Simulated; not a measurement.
# Hf2Ni4S8, r2SCAN: a self-consistent calculation at fixed positions

Program: an electronic-structure code (development build), plane waves with its own PAW datasets. The cell is a known structure type with other elements put in, at an estimated volume. It was generated, and needn't be a real material.

## Input

Lengths are in Å, energies in eV and positions fractional. Keys for the starting density, mixing and convergence are left out.

```yaml
crystal:
  lattice:
    - [0.0, 4.847165, 4.847165]
    - [4.847165, 0.0, 4.847165]
    - [4.847165, 4.847165, 0.0]
  atoms:
    - { symbol: Hf, position: [0.125, 0.125, 0.125] }
    - { symbol: Hf, position: [0.875, 0.875, 0.875] }
    - { symbol: Ni, position: [0.5, 0.5, 0.5] }
    - { symbol: Ni, position: [0.0, 0.5, 0.5] }
    - { symbol: Ni, position: [0.5, 0.5, 0.0] }
    - { symbol: Ni, position: [0.5, 0.0, 0.5] }
    - { symbol: S, position: [0.259, 0.259, 0.259] }
    - { symbol: S, position: [0.277, 0.741, 0.741] }
    - { symbol: S, position: [0.259, 0.259, 0.723] }
    - { symbol: S, position: [0.741, 0.277, 0.741] }
    - { symbol: S, position: [0.723, 0.259, 0.259] }
    - { symbol: S, position: [0.741, 0.741, 0.741] }
    - { symbol: S, position: [0.259, 0.723, 0.259] }
    - { symbol: S, position: [0.741, 0.741, 0.277] }
kpoints:
  mp_grid: { grid: [3, 3, 3], shift: [0.0, 0.0, 0.0] }
magnetization:
  spin_polarized: false
scf:
  occupations: { method: fermi_dirac, width: 0.0397 }
  lower_state_search: "off"
hamiltonian:
  pseudopotentials: { kind: paw }
  xc: r2scan
basis:
  ecutwfc: 500
```

## Result

- Free energy: -62101.9569 eV per cell, -4435.8541 eV per atom (its zero depends on the PAW datasets)
- Energy extrapolated to zero smearing: -62101.9154 eV per cell
- Valence electrons: 172
- k-points at the start of the run: 4
- Spin: not polarised

Electrons near each atom are the smooth valence density's integral over a sphere (radii in Å: Hf 1.40, Ni 1.38, S 1.32). The spheres may overlap, only waves up to 11 Å⁻¹ are summed, and the values aren't ionic charges.

| Atom | Electrons |
|---|---|
| Hf 1 | 24.68 |
| Hf 2 | 24.68 |
| Ni 3 | 17.85 |
| Ni 4 | 17.85 |
| Ni 5 | 17.85 |
| Ni 6 | 17.85 |
| S 7 | 5.64 |
| S 8 | 5.64 |
| S 9 | 5.64 |
| S 10 | 5.64 |
| S 11 | 5.64 |
| S 12 | 5.64 |
| S 13 | 5.64 |
| S 14 | 5.64 |

Long-wave Fourier components of the smooth valence density, as its integral over the cell times exp(-iG·r), in electrons:

| h k l | d, Å | Re | Im |
|---|---|---|---|
| 0 1 0 | 5.597 | -3.91 | 0.00 |
| 1 0 0 | 5.597 | -3.91 | 0.00 |
| 1 1 1 | 5.597 | 3.91 | 0.00 |
| 0 0 1 | 5.597 | -3.91 | 0.00 |
| 1 2 1 | 3.428 | -38.0 | 0.00 |
| 2 1 1 | 3.428 | -38.0 | 0.00 |
| 0 1 -1 | 3.428 | 38.0 | 0.00 |
| 1 0 -1 | 3.428 | 38.0 | 0.00 |
| 1 1 2 | 3.428 | -38.0 | 0.00 |
| 1 -1 0 | 3.428 | 38.0 | 0.00 |
| 0 2 1 | 2.923 | -50.6 | 0.00 |
| 1 2 2 | 2.923 | -50.6 | 0.00 |
| 2 0 1 | 2.923 | -50.6 | 0.00 |
| 2 1 2 | 2.923 | -50.6 | 0.00 |

This state isn't known to be the ground state.
